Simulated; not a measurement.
# Ge2Zn2Na4, a composed functional: a self-consistent calculation at fixed positions

Program: an electronic-structure code (development build), plane waves with its own PAW datasets. The cell is strained, with displaced atoms. It was generated, and needn't be a real material.

## Input

Lengths are in Å, energies in eV and positions fractional. Keys for the starting density, mixing and convergence are left out.

```yaml
crystal:
  lattice:
    - [4.450575, 3.650713, 0.059068]
    - [4.404742, -3.593931, 0.00238]
    - [-0.036768, -0.042022, -5.313662]
  atoms:
    - { symbol: Ge, position: [0.761327, 0.244713, 0.774297] }
    - { symbol: Ge, position: [0.230843, 0.778811, 0.253084] }
    - { symbol: Zn, position: [0.484202, 0.499302, 0.028587] }
    - { symbol: Zn, position: [0.513125, 0.508759, 0.477915] }
    - { symbol: Na, position: [0.289125, 0.044486, 0.758823] }
    - { symbol: Na, position: [0.686888, 0.967891, 0.259744] }
    - { symbol: Na, position: [0.026831, 0.280766, 0.25269] }
    - { symbol: Na, position: [0.98703, 0.690051, 0.757238] }
kpoints:
  mp_grid: { grid: [2, 2, 3], shift: [0, 0, 0] }
magnetization:
  spin_polarized: false
scf:
  occupations: { method: fermi_dirac }
hamiltonian:
  pseudopotentials: { kind: paw }
  xc:
    exchange: pbe
    correlation: pbe
    exx: [{ coeff: 0.212, omega: 1.12 }, { coeff: 0.096 }]
basis:
  ecutwfc: 420
```

## Result

The hybrid ran on the mesh above. Its free energy and density were then corrected to a 3×3×4 mesh, by adding the change that a PBE run showed between the two meshes.

- Free energy: -21175.0470 eV per cell, -2646.8809 eV per atom (its zero depends on the PAW datasets)
- Valence electrons: 88
- k-points at the start of the run: 8
- Spin: not polarised

Electrons near each atom are the smooth valence density's integral over a sphere (radii in Å: Ge 1.40, Zn 1.40, Na 1.40). The spheres may overlap, only waves up to 11 Å⁻¹ are summed, and the values aren't ionic charges.

| Atom | Electrons |
|---|---|
| Ge 1 | 12.98 |
| Ge 2 | 13.08 |
| Zn 3 | 11.46 |
| Zn 4 | 11.42 |
| Na 5 | 8.32 |
| Na 6 | 8.33 |
| Na 7 | 8.32 |
| Na 8 | 8.31 |

Long-wave Fourier components of the smooth valence density, as its integral over the cell times exp(-iG·r), in electrons:

| h k l | d, Å | Re | Im |
|---|---|---|---|
| 1 0 0 | 5.641 | -8.02 | -1.19 |
| 0 1 0 | 5.572 | -7.55 | -0.66 |
| 0 0 1 | 5.313 | 1.76 | -3.46 |
| 1 1 0 | 4.427 | 29.1 | -2.08 |
| 1 0 -1 | 3.909 | 10.6 | -4.17 |
| 0 1 1 | 3.852 | 11.4 | -2.24 |
| 0 1 -1 | 3.839 | -11.5 | -2.22 |
| 1 0 1 | 3.828 | -9.55 | 3.00 |
| 1 -1 0 | 3.622 | -6.03 | -1.29 |
| 1 1 -1 | 3.424 | 2.55 | 4.93 |
| 1 1 1 | 3.378 | 0.05 | -1.36 |
| 1 -1 -1 | 3.014 | -23.8 | 3.25 |
| 1 -1 1 | 2.971 | 21.0 | -3.12 |
| 2 0 0 | 2.821 | 0.05 | -3.28 |

This state isn't known to be the ground state.
